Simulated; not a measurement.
# Cu2F2, r2SCAN0: a self-consistent calculation at fixed positions

Program: an electronic-structure code (development build), plane waves with its own PAW datasets. The cell is a known structure type with other elements put in, at an estimated volume. It was generated, and needn't be a real material.

## Input

Lengths are in Å, energies in eV and positions fractional. Keys for the starting density, mixing and convergence are left out.

```yaml
crystal:
  lattice:
    - [2.46816893, 1.8070677, 0.0]
    - [2.46816893, -1.8070677, 0.0]
    - [0.87458988, 0.0, -5.33577147]
  atoms:
    - { symbol: Cu, position: [0.5, 0.0, 0.0], spin: 1.0 }
    - { symbol: Cu, position: [0.0, 0.5, 0.5], spin: 1.0 }
    - { symbol: F, position: [0.4281, 0.5719, 0.75] }
    - { symbol: F, position: [0.5719, 0.4281, 0.25] }
kpoints:
  mp_grid: { grid: [4, 4, 2], shift: [0, 0, 0] }
magnetization:
  spin_polarized: true
scf:
  occupations: { method: fermi_dirac, width: 0.0537 }
hamiltonian:
  pseudopotentials: { kind: paw }
  xc: r2scan0
basis:
  ecutwfc: 500
```

## Result

The hybrid ran on the mesh above. Its free energy and density were then corrected to a 6×6×4 mesh, by adding the change that an r2SCAN run showed between the two meshes.

- Free energy: -14875.5168 eV per cell, -3718.8792 eV per atom (its zero depends on the PAW datasets)
- Valence electrons: 52
- k-points at the start of the run: 14
- Spin: collinear, with every site's spin moment under 0.01 μB

Electrons near each atom are the smooth valence density's integral over a sphere (radii in Å: Cu 1.40, F 0.96). The spheres may overlap, only waves up to 11 Å⁻¹ are summed, and the values aren't ionic charges.

| Atom | Electrons |
|---|---|
| Cu 1 | 18.57 |
| Cu 2 | 18.57 |
| F 3 | 6.78 |
| F 4 | 6.78 |

Long-wave Fourier components of the smooth valence density, as its integral over the cell times exp(-iG·r), in electrons:

| h k l | d, Å | Re | Im |
|---|---|---|---|
| 0 1 0 | 2.902 | -9.65 | 0.00 |
| 1 0 0 | 2.902 | -9.65 | 0.00 |
| 0 0 2 | 2.668 | 17.5 | 0.00 |
| 0 1 1 | 2.660 | 23.3 | 0.00 |
| 1 0 1 | 2.660 | -23.3 | 0.00 |
| 0 1 -1 | 2.452 | 30.8 | 0.00 |
| 1 0 -1 | 2.452 | -30.8 | 0.00 |
| 1 1 0 | 2.436 | -16.9 | 0.00 |
| 0 1 2 | 2.066 | 7.47 | 0.00 |
| 1 0 2 | 2.066 | 7.47 | 0.00 |
| 1 1 2 | 1.964 | -30.8 | 0.00 |
| 0 1 -2 | 1.876 | 6.75 | 0.00 |
| 1 0 -2 | 1.876 | 6.75 | 0.00 |
| 1 -1 0 | 1.807 | -17.0 | 0.00 |

This state isn't known to be the ground state.
